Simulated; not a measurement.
# S6B2Tl2, r2SCAN: a self-consistent calculation at fixed positions

Program: an electronic-structure code (development build), plane waves with its own PAW datasets. The cell is a known structure type with other elements put in, at an estimated volume. It was generated, and needn't be a real material.

## Input

Lengths are in Å, energies in eV and positions fractional. Keys for the starting density, mixing and convergence are left out.

```yaml
crystal:
  lattice:
    - [-2.735183, 0.0, 6.178124]
    - [5.925395, 0.0, 0.0]
    - [1.595106, 5.818057, 3.089062]
  atoms:
    - { symbol: S, position: [0.07831, 0.09689, 0.86722] }
    - { symbol: S, position: [0.94553, 0.46411, 0.13278] }
    - { symbol: B, position: [0.7241, 0.8051, 0.0478] }
    - { symbol: B, position: [0.7719, 0.3529, 0.9522] }
    - { symbol: S, position: [0.51661, 0.96001, 0.10538] }
    - { symbol: S, position: [0.62199, 0.56539, 0.89462] }
    - { symbol: S, position: [0.69343, 0.57983, 0.33474] }
    - { symbol: S, position: [0.02817, 0.41457, 0.66526] }
    - { symbol: Tl, position: [0.11348, 0.0855, 0.35108] }
    - { symbol: Tl, position: [0.46456, 0.93658, 0.64892] }
kpoints:
  mp_grid: { grid: [4, 4, 3], shift: [0.0, 0.0, 0.5] }
magnetization:
  spin_polarized: false
scf:
  occupations: { method: fermi_dirac, width: 0.0162 }
  lower_state_search: "off"
hamiltonian:
  pseudopotentials: { kind: paw }
  xc: r2scan
basis:
  ecutwfc: 500
```

## Result

- Free energy: -28669.1196 eV per cell, -2866.9120 eV per atom (its zero depends on the PAW datasets)
- Energy extrapolated to zero smearing: -28669.1196 eV per cell
- Valence electrons: 68
- k-points at the start of the run: 26
- Spin: not polarised

Electrons near each atom are the smooth valence density's integral over a sphere (radii in Å: S 1.32, B 1.15, Tl 1.40). The spheres may overlap, only waves up to 11 Å⁻¹ are summed, and the values aren't ionic charges.

| Atom | Electrons |
|---|---|
| S 1 | 5.31 |
| S 2 | 5.31 |
| B 3 | 3.02 |
| B 4 | 3.02 |
| S 5 | 5.49 |
| S 6 | 5.49 |
| S 7 | 5.32 |
| S 8 | 5.32 |
| Tl 9 | 11.14 |
| Tl 10 | 11.14 |

Long-wave Fourier components of the smooth valence density, as the integral over the cell of the density times exp(-iG·r), in electrons:

| h k l | d, Å | Re | Im |
|---|---|---|---|
| 0 0 1 | 5.818 | 1.04 | 0.00 |
| 1 0 0 | 5.457 | 1.01 | 2.03 |
| 1 0 1 | 5.457 | 1.01 | 2.03 |
| 0 1 0 | 4.912 | 9.14 | -1.66 |
| 0 1 1 | 4.912 | -9.14 | 1.66 |
| 1 -1 1 | 3.904 | -5.02 | -9.77 |
| 1 -1 -1 | 3.904 | 5.02 | 9.77 |
| 1 0 2 | 3.285 | -1.35 | 13.7 |
| 1 0 -1 | 3.285 | -1.35 | 13.7 |
| 2 -1 0 | 3.196 | 12.3 | -1.60 |
| 2 -1 1 | 3.196 | -12.3 | 1.60 |
| 0 1 2 | 3.154 | 3.97 | -0.35 |
| 0 1 -1 | 3.154 | -3.97 | 0.35 |
| 2 0 1 | 3.089 | -7.35 | 6.83 |

This state isn't known to be the ground state.
